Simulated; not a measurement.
# CrPt3, PBE with spin-orbit coupling: a self-consistent calculation at fixed positions

Program: an electronic-structure code (development build), plane waves with its own PAW datasets. The cell is a known structure type with other elements put in, at an estimated volume. It was generated, and needn't be a real material.

## Input

Lengths are in Å, energies in eV and positions fractional. Keys for the starting density, mixing and convergence are left out.

```yaml
crystal:
  lattice:
    - [3.773099, 0.0, 0.0]
    - [0.0, 3.773099, 0.0]
    - [0.0, 0.0, 3.617508]
  atoms:
    - { symbol: Cr, position: [0.0, 0.0, 0.0] }
    - { symbol: Pt, position: [0.5, 0.5, 0.0] }
    - { symbol: Pt, position: [0.0, 0.5, 0.5] }
    - { symbol: Pt, position: [0.5, 0.0, 0.5] }
kpoints:
  mp_grid: { grid: [5, 5, 5], shift: [0.0, 0.0, 0.0] }
magnetization:
  noncollinear: true
  spin_orbit: true
scf:
  occupations: { method: fermi_dirac, width: 0.0598 }
hamiltonian:
  pseudopotentials: { kind: paw_fr }
  xc: pbe
basis:
  ecutwfc: 420
```

## Result

- Free energy: -41050.1401 eV per cell, -10262.5350 eV per atom (its zero depends on the PAW datasets)
- Energy extrapolated to zero smearing: -41050.1034 eV per cell
- Valence electrons: 68
- k-points at the start of the run: 18
- Spin: spinor wavefunctions, with every site's spin moment under 0.01 μB

Electrons near each atom are the smooth valence density's integral over a sphere (radii in Å: Cr 1.40, Pt 1.40). The spheres may overlap, only waves up to 11 Å⁻¹ are summed, and the values aren't ionic charges.

| Atom | Electrons |
|---|---|
| Cr 1 | 13.91 |
| Pt 2 | 17.55 |
| Pt 3 | 17.52 |
| Pt 4 | 17.52 |

Long-wave Fourier components of the smooth valence density, as the integral over the cell of the density times exp(-iG·r), in electrons:

| h k l | d, Å | Re | Im |
|---|---|---|---|
| 0 1 0 | 3.773 | -2.18 | 0.00 |
| 1 0 0 | 3.773 | -2.18 | 0.00 |
| 0 0 1 | 3.618 | -2.05 | 0.00 |
| 1 1 0 | 2.668 | -0.98 | 0.00 |
| 1 -1 0 | 2.668 | -0.98 | 0.00 |
| 0 1 1 | 2.611 | -0.89 | 0.00 |
| 0 1 -1 | 2.611 | -0.89 | 0.00 |
| 1 0 1 | 2.611 | -0.89 | 0.00 |
| 1 0 -1 | 2.611 | -0.89 | 0.00 |
| 1 1 1 | 2.147 | 28.5 | 0.00 |
| 1 1 -1 | 2.147 | 28.5 | 0.00 |
| 1 -1 1 | 2.147 | 28.5 | 0.00 |
| 1 -1 -1 | 2.147 | 28.5 | 0.00 |
| 0 2 0 | 1.887 | 23.2 | 0.00 |

A later search on this cell and these settings reached a state 113 meV per atom lower, so the state above isn't the ground state.
